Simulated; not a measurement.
# La2Ni4, a composed functional: a self-consistent calculation at fixed positions

Program: an electronic-structure code (development build), plane waves with its own PAW datasets. The cell matches entry 1538888 of the Crystallography Open Database, at 1.011 times its volume per atom.

## Input

Lengths are in Å, energies in eV and positions fractional. Keys for the starting density, mixing and convergence are left out.

```yaml
crystal:
  lattice:
    - [0.0, 3.637149, 3.637149]
    - [3.637149, 0.0, 3.637149]
    - [3.637149, 3.637149, 0.0]
  atoms:
    - { symbol: La, position: [0.0, 0.0, 0.0] }
    - { symbol: La, position: [0.25, 0.25, 0.25] }
    - { symbol: Ni, position: [0.625, 0.625, 0.625] }
    - { symbol: Ni, position: [0.125, 0.625, 0.625] }
    - { symbol: Ni, position: [0.625, 0.625, 0.125] }
    - { symbol: Ni, position: [0.625, 0.125, 0.625] }
kpoints:
  mp_grid: { grid: [3, 3, 3], shift: [0, 0, 0] }
magnetization:
  spin_polarized: false
scf:
  occupations: { method: gaussian, width: 0.0101 }
hamiltonian:
  pseudopotentials: { kind: paw }
  xc:
    exchange: pbe
    correlation: pbe
    exx: [{ coeff: 0.245, omega: 1.024 }, { coeff: 0.06 }]
basis:
  ecutwfc: 420
```

## Result

The hybrid ran on the mesh above. Its free energy and density were then corrected to a 4×4×4 mesh, by adding the change that a PBE run showed between the two meshes.

- Free energy: -35861.2788 eV per cell, -5976.8798 eV per atom (its zero depends on the PAW datasets)
- Valence electrons: 94
- k-points at the start of the run: 4
- Spin: not polarised

Electrons near each atom are the smooth valence density's integral over a sphere (radii in Å: La 1.40, Ni 1.38). The spheres may overlap, only waves up to 11 Å⁻¹ are summed, and the values aren't ionic charges.

| Atom | Electrons |
|---|---|
| La 1 | 8.49 |
| La 2 | 8.49 |
| Ni 3 | 17.79 |
| Ni 4 | 17.79 |
| Ni 5 | 17.79 |
| Ni 6 | 17.79 |

Long-wave Fourier components of the smooth valence density, as its integral over the cell times exp(-iG·r), in electrons:

| h k l | d, Å | Re | Im |
|---|---|---|---|
| 0 0 1 | 4.200 | -15.7 | 15.7 |
| 0 1 0 | 4.200 | -15.7 | 15.7 |
| 1 0 0 | 4.200 | -15.7 | 15.7 |
| 1 1 1 | 4.200 | -15.7 | -15.7 |
| 0 1 -1 | 2.572 | 5.79 | 0.00 |
| 1 0 -1 | 2.572 | 5.79 | 0.00 |
| 1 1 2 | 2.572 | 5.79 | 0.00 |
| 1 2 1 | 2.572 | 5.79 | 0.00 |
| 1 -1 0 | 2.572 | 5.79 | 0.00 |
| 2 1 1 | 2.572 | 5.79 | 0.00 |
| 0 1 2 | 2.193 | 17.9 | 17.9 |
| 0 2 1 | 2.193 | 17.9 | 17.9 |
| 1 0 2 | 2.193 | 17.9 | 17.9 |
| 1 1 -1 | 2.193 | 17.9 | -17.9 |

This state isn't known to be the ground state.
